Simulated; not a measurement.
# P6Zn6La2, LDA: a self-consistent calculation at fixed positions

Program: an electronic-structure code (development build), plane waves with its own PAW datasets. The cell is a known structure type with other elements put in, then strained and with its atoms displaced. It was generated, and needn't be a real material.

## Input

Lengths are in Å, energies in eV and positions fractional. Keys for the starting density, mixing and convergence are left out.

```yaml
crystal:
  lattice:
    - [2.113597, 3.488577, 0.057531]
    - [-2.073096, 3.465194, -0.054292]
    - [0.552249, 0.009236, 20.419055]
  atoms:
    - { symbol: P, position: [0.343685, 0.28301, 0.584584] }
    - { symbol: P, position: [0.660742, 0.665944, 0.09113] }
    - { symbol: P, position: [0.352555, 0.320556, 0.907968] }
    - { symbol: P, position: [0.680546, 0.653002, 0.414988] }
    - { symbol: Zn, position: [0.330298, 0.386801, 0.129572] }
    - { symbol: Zn, position: [0.656729, 0.721743, 0.618788] }
    - { symbol: Zn, position: [0.339694, 0.282634, 0.366046] }
    - { symbol: Zn, position: [0.619703, 0.667915, 0.870649] }
    - { symbol: Zn, position: [0.34877, 0.320094, 0.749527] }
    - { symbol: Zn, position: [0.671689, 0.649462, 0.251371] }
    - { symbol: P, position: [0.325929, 0.321102, 0.247696] }
    - { symbol: P, position: [0.637637, 0.685553, 0.751891] }
    - { symbol: La, position: [0.939831, 0.047841, 0.007647] }
    - { symbol: La, position: [0.015742, 0.991244, 0.500721] }
kpoints:
  mp_grid: { grid: [5, 5, 1], shift: [0.5, 0.5, 0.5] }
magnetization:
  spin_polarized: false
scf:
  occupations: { method: methfessel_paxton, width: 0.0464 }
  lower_state_search: "off"
hamiltonian:
  pseudopotentials: { kind: paw }
  xc: lda
basis:
  ecutwfc: 420
```

## Result

- Free energy: -35992.2608 eV per cell, -2570.8758 eV per atom (its zero depends on the PAW datasets)
- Energy extrapolated to zero smearing: -35992.2604 eV per cell
- Valence electrons: 124
- k-points at the start of the run: 13
- Spin: not polarised

Electrons near each atom are the smooth valence density's integral over a sphere (radii in Å: P 1.39, Zn 1.40, La 1.40). The spheres may overlap, only waves up to 11 Å⁻¹ are summed, and the values aren't ionic charges.

| Atom | Electrons |
|---|---|
| P 1 | 4.69 |
| P 2 | 4.66 |
| P 3 | 4.51 |
| P 4 | 4.52 |
| Zn 5 | 11.39 |
| Zn 6 | 11.34 |
| Zn 7 | 11.21 |
| Zn 8 | 11.36 |
| Zn 9 | 11.38 |
| Zn 10 | 11.34 |
| P 11 | 4.61 |
| P 12 | 4.58 |
| La 13 | 8.25 |
| La 14 | 8.29 |

Long-wave Fourier components of the smooth valence density, as its integral over the cell times exp(-iG·r), in electrons:

| h k l | d, Å | Re | Im |
|---|---|---|---|
| 0 0 1 | 20.397 | -0.56 | -1.24 |
| 0 0 2 | 10.198 | -6.07 | -0.89 |
| 0 0 3 | 6.799 | -2.13 | 1.15 |
| 0 0 4 | 5.099 | -6.82 | -5.64 |
| 0 0 5 | 4.079 | 0.23 | 1.78 |
| 1 0 0 | 3.602 | -28.9 | 0.19 |
| 1 0 1 | 3.576 | -6.61 | -2.64 |
| 0 1 0 | 3.566 | -20.4 | -0.62 |
| 0 1 -1 | 3.540 | 1.15 | -4.87 |
| 1 0 -1 | 3.519 | 4.07 | 4.01 |
| 0 1 1 | 3.486 | -13.0 | 3.14 |
| 1 1 0 | 3.477 | -22.9 | -0.59 |
| 1 0 2 | 3.447 | 20.9 | 0.32 |
| 1 1 1 | 3.428 | 12.4 | 1.04 |

This state isn't known to be the ground state.
